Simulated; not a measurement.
# S8Tl4Au2P2, a composed functional: a self-consistent calculation at fixed positions

Program: an electronic-structure code (development build), plane waves with its own PAW datasets. The cell is a known structure type with other elements put in, at an estimated volume, with no exact symmetry. It was generated, and needn't be a real material.

## Input

Lengths are in Å, energies in eV and positions fractional. Keys for the starting density, mixing and convergence are left out.

```yaml
crystal:
  lattice:
    - [6.21506375, 0.08634765, 0.10363982]
    - [0.08915567, 6.30725094, -0.09808535]
    - [-0.44523008, -0.143135, 8.90898692]
  atoms:
    - { symbol: S, position: [0.878984, 0.502712, 0.258667] }
    - { symbol: S, position: [0.118004, 0.972656, 0.768793] }
    - { symbol: S, position: [0.108663, 0.504422, 0.753885] }
    - { symbol: S, position: [0.87984, 0.013262, 0.209389] }
    - { symbol: Tl, position: [0.444243, 0.241601, 0.149972] }
    - { symbol: Tl, position: [0.575378, 0.756125, 0.84817] }
    - { symbol: S, position: [0.299938, 0.249129, 0.509149] }
    - { symbol: S, position: [0.670995, 0.736998, 0.478067] }
    - { symbol: Au, position: [0.019035, 0.502971, 0.003584] }
    - { symbol: Au, position: [0.017956, 0.999705, 0.987532] }
    - { symbol: P, position: [0.296657, 0.213561, 0.708166] }
    - { symbol: P, position: [0.69374, 0.778589, 0.276556] }
    - { symbol: Tl, position: [0.784646, 0.259948, 0.543375] }
    - { symbol: Tl, position: [0.206876, 0.734197, 0.437887] }
    - { symbol: S, position: [0.526705, 0.274451, 0.845578] }
    - { symbol: S, position: [0.457047, 0.750735, 0.155419] }
kpoints:
  mp_grid: { grid: [3, 3, 2], shift: [0.5, 0.5, 0.5] }
magnetization:
  spin_polarized: false
scf:
  occupations: { method: fermi_dirac, width: 0.0505 }
  lower_state_search: "off"
hamiltonian:
  pseudopotentials: { kind: paw }
  xc: { exchange: r2scan, correlation: pbe }
basis:
  ecutwfc: 500
```

## Result

- Free energy: -80918.2228 eV per cell, -5057.3889 eV per atom (its zero depends on the PAW datasets)
- Energy extrapolated to zero smearing: -80918.2228 eV per cell
- Valence electrons: 148
- k-points at the start of the run: 9
- Spin: not polarised

Electrons near each atom are the smooth valence density's integral over a sphere (radii in Å: S 1.32, Tl 1.40, Au 1.40, P 1.39). The spheres may overlap, only waves up to 11 Å⁻¹ are summed, and the values aren't ionic charges.

| Atom | Electrons |
|---|---|
| S 1 | 5.57 |
| S 2 | 5.97 |
| S 3 | 5.53 |
| S 4 | 5.78 |
| Tl 5 | 11.20 |
| Tl 6 | 11.18 |
| S 7 | 5.80 |
| S 8 | 5.77 |
| Au 9 | 17.88 |
| Au 10 | 18.29 |
| P 11 | 6.30 |
| P 12 | 6.53 |
| Tl 13 | 11.19 |
| Tl 14 | 11.21 |
| S 15 | 5.70 |
| S 16 | 5.83 |

Long-wave Fourier components of the smooth valence density, as the integral over the cell of the density times exp(-iG·r), in electrons:

| h k l | d, Å | Re | Im |
|---|---|---|---|
| 0 0 1 | 8.912 | 22.3 | -0.62 |
| 0 1 0 | 6.303 | -0.51 | 1.06 |
| 1 0 0 | 6.211 | 17.5 | -3.10 |
| 0 1 -1 | 5.224 | -0.45 | -0.40 |
| 1 0 -1 | 5.175 | 11.6 | -4.49 |
| 0 1 1 | 5.072 | 7.18 | 2.29 |
| 1 0 1 | 5.019 | 20.6 | -1.42 |
| 1 1 0 | 4.484 | -0.89 | 0.53 |
| 0 0 2 | 4.456 | 22.4 | 3.12 |
| 1 -1 0 | 4.366 | -1.35 | -1.13 |
| 1 1 -1 | 4.082 | -17.3 | 1.15 |
| 1 1 1 | 3.934 | -2.99 | 2.03 |
| 1 -1 -1 | 3.923 | 16.8 | -3.45 |
| 1 -1 1 | 3.919 | 7.80 | 3.15 |

This state isn't known to be the ground state.
